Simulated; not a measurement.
# Nd2Mn4Si4, PBE: a self-consistent calculation at fixed positions

Program: an electronic-structure code (development build), plane waves with its own PAW datasets. The cell is strained, with displaced atoms. It was generated, and needn't be a real material.

## Input

Lengths are in Å, energies in eV and positions fractional. Keys for the starting density, mixing and convergence are left out.

```yaml
crystal:
  lattice:
    - [-2.043676, 2.088241, 5.276252]
    - [4.068523, -0.068818, 0.019065]
    - [-0.137637, 8.321914, -0.040648]
  atoms:
    - { symbol: Nd, position: [0.037279, 0.024535, 0.978758] }
    - { symbol: Nd, position: [0.99909, 0.029089, 0.519803] }
    - { symbol: Mn, position: [0.495156, 0.211748, 0.629902] }
    - { symbol: Mn, position: [0.545875, 0.239434, 0.09101] }
    - { symbol: Mn, position: [0.504912, 0.706292, 0.853068] }
    - { symbol: Mn, position: [0.450537, 0.745754, 0.386535] }
    - { symbol: Si, position: [0.769481, 0.333046, 0.312988] }
    - { symbol: Si, position: [0.772704, 0.382165, 0.806325] }
    - { symbol: Si, position: [0.213576, 0.636926, 0.208345] }
    - { symbol: Si, position: [0.257437, 0.686234, 0.6712] }
kpoints:
  mp_grid: { grid: [4, 5, 3], shift: [0.5, 0.0, 0.5] }
magnetization:
  spin_polarized: false
scf:
  occupations: { method: fermi_dirac }
  lower_state_search: "off"
hamiltonian:
  pseudopotentials: { kind: paw }
  xc: pbe
basis:
  ecutwfc: 420
```

## Result

- Free energy: -32799.1084 eV per cell, -3279.9108 eV per atom (its zero depends on the PAW datasets)
- Energy extrapolated to zero smearing: -32798.4065 eV per cell
- Valence electrons: 104
- k-points at the start of the run: 30
- Spin: not polarised

Electrons near each atom are the smooth valence density's integral over a sphere (radii in Å: Nd 1.40, Mn 1.40, Si 1.40). The spheres may overlap, only waves up to 11 Å⁻¹ are summed, and the values aren't ionic charges.

| Atom | Electrons |
|---|---|
| Nd 1 | 11.51 |
| Nd 2 | 11.55 |
| Mn 3 | 14.75 |
| Mn 4 | 14.43 |
| Mn 5 | 14.52 |
| Mn 6 | 14.64 |
| Si 7 | 3.42 |
| Si 8 | 3.69 |
| Si 9 | 3.45 |
| Si 10 | 3.97 |

Long-wave Fourier components of the smooth valence density, as its integral over the cell times exp(-iG·r), in electrons:

| h k l | d, Å | Re | Im |
|---|---|---|---|
| 0 0 1 | 7.768 | -0.85 | 7.61 |
| 1 0 1 | 5.357 | -0.65 | 1.75 |
| 1 0 0 | 5.296 | -29.5 | -2.69 |
| 0 0 2 | 3.884 | 13.9 | 0.70 |
| 1 0 2 | 3.859 | 14.7 | -1.30 |
| 0 1 0 | 3.808 | 12.6 | -2.67 |
| 1 0 -1 | 3.790 | 0.34 | 7.34 |
| 1 -1 0 | 3.785 | 3.86 | 0.65 |
| 1 -1 1 | 3.639 | 4.79 | 2.13 |
| 0 1 1 | 3.557 | -2.41 | -2.65 |
| 0 1 -1 | 3.296 | -3.42 | -5.17 |
| 1 -1 -1 | 3.207 | 2.04 | -12.1 |
| 1 -1 2 | 2.958 | -24.2 | 1.91 |
| 0 1 2 | 2.860 | -22.2 | -12.8 |

This state isn't known to be the ground state.
